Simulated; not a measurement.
# Al2SrAs2, LDA: a self-consistent calculation at fixed positions

Program: an electronic-structure code (development build), plane waves with its own PAW datasets. The cell is a known structure type with other elements put in, then strained and with its atoms displaced. It was generated, and needn't be a real material.

## Input

Lengths are in Å, energies in eV and positions fractional. Keys for the starting density, mixing and convergence are left out.

```yaml
crystal:
  lattice:
    - [-0.123676, 4.562177, 0.153381]
    - [4.58169, -0.123676, -0.148464]
    - [2.419516, 2.022433, -5.618512]
  atoms:
    - { symbol: Al, position: [0.761468, 0.254071, 0.469661] }
    - { symbol: Al, position: [0.261872, 0.755969, 0.521662] }
    - { symbol: Sr, position: [0.032784, 0.021288, 0.00563] }
    - { symbol: As, position: [0.350219, 0.388664, 0.237672] }
    - { symbol: As, position: [0.592958, 0.601875, 0.755748] }
kpoints:
  mp_grid: { grid: [4, 4, 3], shift: [0.5, 0.0, 0.0] }
magnetization:
  spin_polarized: false
scf:
  occupations: { method: fermi_dirac }
  lower_state_search: "off"
hamiltonian:
  pseudopotentials: { kind: paw }
  xc: lda
basis:
  ecutwfc: 420
```

## Result

- Free energy: -14018.8442 eV per cell, -2803.7688 eV per atom (its zero depends on the PAW datasets)
- Energy extrapolated to zero smearing: -14018.7992 eV per cell
- Valence electrons: 46
- k-points at the start of the run: 24
- Spin: not polarised

Electrons near each atom are the smooth valence density's integral over a sphere (radii in Å: Al 1.40, Sr 1.40, As 1.40). The spheres may overlap, only waves up to 11 Å⁻¹ are summed, and the values aren't ionic charges.

| Atom | Electrons |
|---|---|
| Al 1 | 1.97 |
| Al 2 | 2.05 |
| Sr 3 | 8.03 |
| As 4 | 14.09 |
| As 5 | 14.12 |

Long-wave Fourier components of the smooth valence density, as its integral over the cell times exp(-iG·r), in electrons:

| h k l | d, Å | Re | Im |
|---|---|---|---|
| 0 0 1 | 5.603 | 5.33 | -0.35 |
| 0 1 1 | 4.329 | -10.2 | -1.94 |
| 1 0 0 | 4.316 | -11.0 | -4.48 |
| 0 1 0 | 4.140 | -12.5 | -1.40 |
| 1 0 1 | 4.122 | -10.6 | -5.01 |
| 1 -1 0 | 3.309 | 24.8 | 2.86 |
| 1 1 1 | 3.145 | 23.5 | 3.01 |
| 0 1 2 | 2.986 | 19.0 | 0.10 |
| 1 0 -1 | 2.985 | 17.2 | 1.31 |
| 1 -1 -1 | 2.974 | 4.74 | -0.36 |
| 0 1 -1 | 2.806 | 15.4 | -0.32 |
| 0 0 2 | 2.801 | -14.4 | -1.06 |
| 1 0 2 | 2.798 | 15.8 | 1.55 |
| 1 1 0 | 2.745 | 6.95 | -0.90 |

This state isn't known to be the ground state.
